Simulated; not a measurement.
# Er4Ni4S8, PBE: a self-consistent calculation at fixed positions

Program: an electronic-structure code (development build), plane waves with its own PAW datasets. The cell is a known structure type with other elements put in, then strained and with its atoms displaced. It was generated, and needn't be a real material.

## Input

Lengths are in Å, energies in eV and positions fractional. Keys for the starting density, mixing and convergence are left out.

```yaml
crystal:
  lattice:
    - [13.391046, -0.090631, -0.015113]
    - [-0.026903, 4.003904, -0.04307]
    - [-0.007106, -0.068224, 6.26227]
  atoms:
    - { symbol: Er, position: [0.13056, 0.247908, 0.496599] }
    - { symbol: Er, position: [0.368742, 0.756242, 0.001277] }
    - { symbol: Er, position: [0.638702, 0.255306, 0.998173] }
    - { symbol: Er, position: [0.864424, 0.746665, 0.520186] }
    - { symbol: Ni, position: [0.446297, 0.264989, 0.371423] }
    - { symbol: Ni, position: [0.055259, 0.740766, 0.891085] }
    - { symbol: Ni, position: [0.958988, 0.253011, 0.102034] }
    - { symbol: Ni, position: [0.560716, 0.742194, 0.608901] }
    - { symbol: S, position: [0.288331, 0.284633, 0.23732] }
    - { symbol: S, position: [0.209761, 0.757041, 0.741199] }
    - { symbol: S, position: [0.795122, 0.261726, 0.2831] }
    - { symbol: S, position: [0.706216, 0.755736, 0.75675] }
    - { symbol: S, position: [0.469643, 0.262313, 0.764849] }
    - { symbol: S, position: [0.031226, 0.758959, 0.272708] }
    - { symbol: S, position: [0.967776, 0.214426, 0.757603] }
    - { symbol: S, position: [0.529573, 0.734474, 0.222019] }
kpoints:
  mp_grid: { grid: [2, 5, 3], shift: [0.0, 0.0, 0.5] }
magnetization:
  spin_polarized: false
scf:
  occupations: { method: fermi_dirac }
  lower_state_search: "off"
hamiltonian:
  pseudopotentials: { kind: paw }
  xc: pbe
basis:
  ecutwfc: 420
```

## Result

- Free energy: -78937.8867 eV per cell, -4933.6179 eV per atom (its zero depends on the PAW datasets)
- Energy extrapolated to zero smearing: -78936.6978 eV per cell
- Valence electrons: 208
- k-points at the start of the run: 16
- Spin: not polarised

Electrons near each atom are the smooth valence density's integral over a sphere (radii in Å: Er 1.40, Ni 1.38, S 1.32). The spheres may overlap, only waves up to 11 Å⁻¹ are summed, and the values aren't ionic charges.

| Atom | Electrons |
|---|---|
| Er 1 | 20.01 |
| Er 2 | 20.06 |
| Er 3 | 20.02 |
| Er 4 | 20.05 |
| Ni 5 | 17.43 |
| Ni 6 | 17.49 |
| Ni 7 | 17.56 |
| Ni 8 | 17.49 |
| S 9 | 5.41 |
| S 10 | 5.40 |
| S 11 | 5.39 |
| S 12 | 5.53 |
| S 13 | 5.37 |
| S 14 | 5.43 |
| S 15 | 5.50 |
| S 16 | 5.43 |

Long-wave Fourier components of the smooth valence density, as its integral over the cell times exp(-iG·r), in electrons:

| h k l | d, Å | Re | Im |
|---|---|---|---|
| 1 0 0 | 13.390 | 1.10 | 0.23 |
| 2 0 0 | 6.695 | 45.0 | -3.41 |
| 0 0 1 | 6.261 | 2.17 | 1.37 |
| 1 0 -1 | 5.677 | -1.20 | -5.11 |
| 1 0 1 | 5.666 | -9.91 | 0.49 |
| 2 0 -1 | 4.579 | -21.6 | 2.94 |
| 2 0 1 | 4.567 | 28.4 | -2.14 |
| 3 0 0 | 4.463 | 4.66 | -4.41 |
| 0 1 0 | 4.003 | -3.79 | 0.21 |
| 1 -1 0 | 3.849 | 3.79 | 1.04 |
| 1 1 0 | 3.821 | 1.29 | -1.65 |
| 3 0 -1 | 3.639 | 81.6 | -2.21 |
| 3 0 1 | 3.630 | 71.7 | -3.71 |
| 2 -1 0 | 3.456 | 14.5 | 2.06 |

This state isn't known to be the ground state.
